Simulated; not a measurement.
# Ir3PrGe2, PBE: a self-consistent calculation at fixed positions

Program: an electronic-structure code (development build), plane waves with its own PAW datasets. The cell is a known structure type with other elements put in, then strained and with its atoms displaced. It was generated, and needn't be a real material.

## Input

Lengths are in Å, energies in eV and positions fractional. Keys for the starting density, mixing and convergence are left out.

```yaml
crystal:
  lattice:
    - [2.964236, 5.19684, 0.003555]
    - [-3.03061, 5.235161, 0.02883]
    - [-0.014233, 0.010529, 3.357122]
  atoms:
    - { symbol: Ir, position: [0.499149, 0.503417, 0.505707] }
    - { symbol: Ir, position: [0.501376, 0.997823, 0.503534] }
    - { symbol: Ir, position: [0.011531, 0.502348, 0.502231] }
    - { symbol: Pr, position: [0.001128, 0.995315, 0.997579] }
    - { symbol: Ge, position: [0.33043, 0.327492, 0.99776] }
    - { symbol: Ge, position: [0.669211, 0.664507, 0.994488] }
kpoints:
  mp_grid: { grid: [4, 4, 5], shift: [0.0, 0.5, 0.0] }
magnetization:
  spin_polarized: true
scf:
  occupations: { method: fermi_dirac, width: 0.0169 }
hamiltonian:
  pseudopotentials: { kind: paw }
  xc: pbe
basis:
  ecutwfc: 420
```

## Result

- Free energy: -51332.3374 eV per cell, -8555.3896 eV per atom (its zero depends on the PAW datasets)
- Energy extrapolated to zero smearing: -51332.3356 eV per cell
- Valence electrons: 92
- k-points at the start of the run: 40
- Spin: collinear
- Total spin moment of the cell: about 2.3 μB

Electrons near each atom are the smooth valence density's integral over a sphere (radii in Å: Ir 1.40, Pr 1.40, Ge 1.40). The spheres may overlap, only waves up to 11 Å⁻¹ are summed, and the values aren't ionic charges. The spin moments are the program's own, from other spheres that don't overlap.

| Atom | Electrons | Spin moment, μB |
|---|---|---|
| Ir 1 | 16.18 | -0.04 |
| Ir 2 | 16.21 | -0.04 |
| Ir 3 | 16.24 | -0.02 |
| Pr 4 | 10.37 | 2.29 |
| Ge 5 | 13.91 | 0.00 |
| Ge 6 | 13.82 | 0.00 |

Long-wave Fourier components of the smooth valence density, as its integral over the cell times exp(-iG·r), in electrons:

| h k l | d, Å | Re | Im |
|---|---|---|---|
| 0 1 0 | 5.226 | -16.5 | 0.70 |
| 1 1 0 | 5.216 | -17.2 | 0.82 |
| 1 0 0 | 5.169 | -16.3 | -1.06 |
| 0 0 1 | 3.357 | -6.07 | 1.41 |
| 1 2 0 | 3.024 | 14.8 | 0.48 |
| 1 -1 0 | 2.997 | 14.8 | 0.41 |
| 2 1 0 | 2.991 | 14.9 | 2.30 |
| 0 1 1 | 2.838 | 5.18 | -0.97 |
| 1 1 1 | 2.831 | 4.83 | -0.92 |
| 1 0 -1 | 2.821 | 5.55 | 1.16 |
| 1 1 -1 | 2.815 | 4.43 | -0.59 |
| 0 1 -1 | 2.811 | 5.41 | -0.13 |
| 1 0 1 | 2.810 | 5.18 | 0.04 |
| 0 2 0 | 2.613 | 20.9 | -0.57 |

This state isn't known to be the ground state. An open f shell has many self-consistent states, and a run often ends in a higher one.
